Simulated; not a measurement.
# Ba2Fe2Sb2F2, PBE with spin-orbit coupling: a self-consistent calculation at fixed positions

Program: an electronic-structure code (development build), plane waves with its own PAW datasets. The cell is a known structure type with other elements put in, then strained and with its atoms displaced. It was generated, and needn't be a real material.

## Input

Lengths are in Å, energies in eV and positions fractional. Keys for the starting density, mixing and convergence are left out.

```yaml
crystal:
  lattice:
    - [4.547626, -0.07829, 0.105487]
    - [-0.07829, 4.359891, 0.079686]
    - [0.239885, 0.181213, 9.716462]
  atoms:
    - { symbol: Ba, position: [0.274887, 0.276285, 0.32299] }
    - { symbol: Ba, position: [0.707612, 0.825855, 0.667817] }
    - { symbol: Fe, position: [0.300254, 0.641324, 0.014222], spin: 4, spin_axis: [0.99958, -0.01721, 0.02319] }
    - { symbol: Fe, position: [0.66939, 0.243612, 0.986083], spin: 4, spin_axis: [0.99958, -0.01721, 0.02319] }
    - { symbol: Sb, position: [0.744976, 0.728787, 0.141755] }
    - { symbol: Sb, position: [0.267452, 0.258182, 0.843543] }
    - { symbol: F, position: [0.272146, 0.820642, 0.49416] }
    - { symbol: F, position: [0.730824, 0.244681, 0.490878] }
kpoints:
  mp_grid: { grid: [4, 4, 2], shift: [0.0, 0.0, 0.5] }
magnetization:
  noncollinear: true
  spin_orbit: true
scf:
  occupations: { method: gaussian, width: 0.1145 }
hamiltonian:
  pseudopotentials: { kind: paw_fr }
  xc: pbe
basis:
  ecutwfc: 420
```

## Result

- Free energy: -35466.2044 eV per cell, -4433.2755 eV per atom (its zero depends on the PAW datasets)
- Energy extrapolated to zero smearing: -35466.1891 eV per cell
- Valence electrons: 96
- k-points at the start of the run: 32
- Spin: spinor wavefunctions
- Total spin moment of the cell: about (0.2, 0.1, 0.1) μB

Electrons near each atom are the smooth valence density's integral over a sphere (radii in Å: Ba 1.40, Fe 1.40, Sb 1.40, F 0.96). The spheres may overlap, only waves up to 11 Å⁻¹ are summed, and the values aren't ionic charges. The spin moments are the program's own, under a smooth weight round each atom that overlaps its neighbours', so an atom can show some of a neighbour's spin and they needn't add up to the total.

| Atom | Electrons | Spin moment (x, y, z), μB |
|---|---|---|
| Ba 1 | 7.36 | 0.00, 0.00, 0.00 |
| Ba 2 | 7.37 | 0.00, 0.00, 0.00 |
| Fe 3 | 15.62 | -0.09, 2.21, -0.32 |
| Fe 4 | 15.59 | 0.27, -2.13, 0.37 |
| Sb 5 | 13.32 | 0.00, 0.02, 0.00 |
| Sb 6 | 13.40 | 0.00, 0.00, 0.00 |
| F 7 | 6.68 | 0.00, 0.00, 0.00 |
| F 8 | 6.69 | 0.00, 0.00, 0.00 |

Long-wave Fourier components of the smooth valence density, as its integral over the cell times exp(-iG·r), in electrons:

| h k l | d, Å | Re | Im |
|---|---|---|---|
| 0 0 1 | 9.703 | 25.5 | -0.15 |
| 0 0 2 | 4.851 | 26.1 | 0.10 |
| 1 0 0 | 4.541 | -16.7 | -1.12 |
| 0 1 0 | 4.356 | -5.46 | -4.30 |
| 1 0 1 | 4.192 | -2.27 | -1.73 |
| 1 0 -1 | 4.038 | -15.2 | 0.95 |
| 0 1 1 | 4.032 | -1.93 | 2.65 |
| 0 1 -1 | 3.918 | -23.3 | -5.73 |
| 1 0 2 | 3.399 | 11.6 | 0.47 |
| 0 1 2 | 3.304 | 24.0 | -0.60 |
| 1 0 -2 | 3.237 | -29.6 | 1.91 |
| 0 0 3 | 3.234 | 1.38 | -3.52 |
| 1 -1 0 | 3.202 | -2.63 | 3.54 |
| 0 1 -2 | 3.181 | -31.7 | -1.33 |

This state isn't known to be the ground state.
